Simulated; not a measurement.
# CuO2Ca2Br2, a composed functional: a self-consistent calculation at fixed positions

Program: an electronic-structure code (development build), plane waves with its own PAW datasets. The cell is strained, with displaced atoms. It was generated, and needn't be a real material.

## Input

Lengths are in Å, energies in eV and positions fractional. Keys for the starting density, mixing and convergence are left out.

```yaml
crystal:
  lattice:
    - [0.01415, 3.777975, 0.035988]
    - [3.962666, 0.01415, -0.028334]
    - [2.051526, 1.815896, -8.55106]
  atoms:
    - { symbol: Cu, position: [0.922853, 0.061372, 0.997206] }
    - { symbol: O, position: [0.500037, 0.982964, 0.00062] }
    - { symbol: O, position: [0.015762, 0.466874, 0.006973] }
    - { symbol: Ca, position: [0.367102, 0.438846, 0.158568] }
    - { symbol: Ca, position: [0.566309, 0.578341, 0.819205] }
    - { symbol: Br, position: [0.190777, 0.167337, 0.672141] }
    - { symbol: Br, position: [0.826773, 0.840428, 0.332959] }
kpoints:
  mp_grid: { grid: [5, 5, 2], shift: [0.5, 0.0, 0.0] }
magnetization:
  spin_polarized: false
scf:
  occupations: { method: fermi_dirac }
  lower_state_search: "off"
hamiltonian:
  pseudopotentials: { kind: paw }
  xc: { exchange: r2scan, correlation: pbesol }
basis:
  ecutwfc: 500
```

## Result

- Free energy: -17032.1340 eV per cell, -2433.1620 eV per atom (its zero depends on the PAW datasets)
- Energy extrapolated to zero smearing: -17032.1077 eV per cell
- Valence electrons: 65
- k-points at the start of the run: 26
- Spin: not polarised

Electrons near each atom are the smooth valence density's integral over a sphere (radii in Å: Cu 1.40, O 0.95, Ca 1.40, Br 1.40). The spheres may overlap, only waves up to 11 Å⁻¹ are summed, and the values aren't ionic charges.

| Atom | Electrons |
|---|---|
| Cu 1 | 20.33 |
| O 2 | 5.90 |
| O 3 | 5.88 |
| Ca 4 | 8.69 |
| Ca 5 | 8.48 |
| Br 6 | 6.19 |
| Br 7 | 6.16 |

Long-wave Fourier components of the smooth valence density, as its integral over the cell times exp(-iG·r), in electrons:

| h k l | d, Å | Re | Im |
|---|---|---|---|
| 0 0 1 | 8.553 | 32.5 | 0.68 |
| 0 0 2 | 4.277 | 14.7 | -0.78 |
| 0 1 1 | 3.873 | 8.22 | -6.37 |
| 0 1 0 | 3.848 | 7.02 | -5.95 |
| 1 0 0 | 3.703 | 6.80 | 4.38 |
| 1 0 1 | 3.674 | 7.07 | 3.22 |
| 0 1 2 | 3.276 | 8.70 | -4.70 |
| 0 1 -1 | 3.232 | 6.31 | -6.41 |
| 1 0 -1 | 3.177 | 8.13 | 6.82 |
| 1 0 2 | 3.122 | 5.75 | 6.80 |
| 0 0 3 | 2.851 | 17.4 | -2.39 |
| 1 1 1 | 2.744 | 20.1 | 2.76 |
| 1 -1 0 | 2.724 | 15.0 | 14.9 |
| 1 1 0 | 2.616 | 7.70 | 1.39 |

This state isn't known to be the ground state.
